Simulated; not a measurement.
# Ba6Sn2O2, r2SCAN: a self-consistent calculation at fixed positions

Program: an electronic-structure code (development build), plane waves with its own PAW datasets. The cell is strained, with displaced atoms. It was generated, and needn't be a real material.

## Input

Lengths are in Å, energies in eV and positions fractional. Keys for the starting density, mixing and convergence are left out.

```yaml
crystal:
  lattice:
    - [-0.002546, 7.586129, 0.00367]
    - [7.601005, -0.002546, -0.006154]
    - [3.803581, 3.789196, -5.374485]
  atoms:
    - { symbol: Ba, position: [0.246654, 0.233102, 0.489909] }
    - { symbol: Ba, position: [0.745314, 0.789704, 0.497579] }
    - { symbol: Ba, position: [0.251191, 0.259184, 0.976508] }
    - { symbol: Ba, position: [0.226986, 0.734086, 0.029765] }
    - { symbol: Ba, position: [0.738015, 0.735609, 0.025344] }
    - { symbol: Ba, position: [0.763082, 0.263466, 0.980524] }
    - { symbol: Sn, position: [0.25999, 0.744345, 0.505209] }
    - { symbol: Sn, position: [0.745276, 0.245275, 0.493511] }
    - { symbol: O, position: [0.003205, 0.003846, 0.001244] }
    - { symbol: O, position: [0.504776, 0.504715, 0.994555] }
kpoints:
  mp_grid: { grid: [3, 3, 4], shift: [0.5, 0.5, 0.5] }
magnetization:
  spin_polarized: false
scf:
  occupations: { method: fermi_dirac, width: 0.0103 }
  lower_state_search: "off"
hamiltonian:
  pseudopotentials: { kind: paw }
  xc: r2scan
basis:
  ecutwfc: 500
```

## Result

- Free energy: -49012.0236 eV per cell, -4901.2024 eV per atom (its zero depends on the PAW datasets)
- Energy extrapolated to zero smearing: -49012.0236 eV per cell
- Valence electrons: 100
- k-points at the start of the run: 18
- Spin: not polarised

Electrons near each atom are the smooth valence density's integral over a sphere (radii in Å: Ba 1.40, Sn 1.40, O 0.95). The spheres may overlap, only waves up to 11 Å⁻¹ are summed, and the values aren't ionic charges.

| Atom | Electrons |
|---|---|
| Ba 1 | 7.40 |
| Ba 2 | 7.41 |
| Ba 3 | 7.41 |
| Ba 4 | 7.40 |
| Ba 5 | 7.41 |
| Ba 6 | 7.41 |
| Sn 7 | 12.28 |
| Sn 8 | 12.29 |
| O 9 | 5.67 |
| O 10 | 5.66 |

Long-wave Fourier components of the smooth valence density, as the integral over the cell of the density times exp(-iG·r), in electrons:

| h k l | d, Å | Re | Im |
|---|---|---|---|
| 0 1 1 | 6.210 | -1.72 | -0.18 |
| 0 1 0 | 6.201 | 0.07 | -0.18 |
| 1 0 0 | 6.200 | -0.15 | 0.11 |
| 1 0 1 | 6.195 | 2.80 | -0.20 |
| 0 0 1 | 5.373 | 0.91 | -0.99 |
| 1 -1 0 | 5.371 | 0.99 | 2.39 |
| 1 1 1 | 5.368 | 1.02 | -1.53 |
| 1 -1 -1 | 3.802 | 20.7 | -2.03 |
| 0 2 1 | 3.800 | 19.6 | -0.09 |
| 1 1 2 | 3.798 | 20.6 | -0.72 |
| 1 1 0 | 3.797 | 20.4 | 0.09 |
| 1 -1 1 | 3.795 | 20.4 | -1.84 |
| 2 0 1 | 3.793 | 20.3 | -0.99 |
| 1 -2 -1 | 3.242 | -3.42 | -0.17 |

This state isn't known to be the ground state.
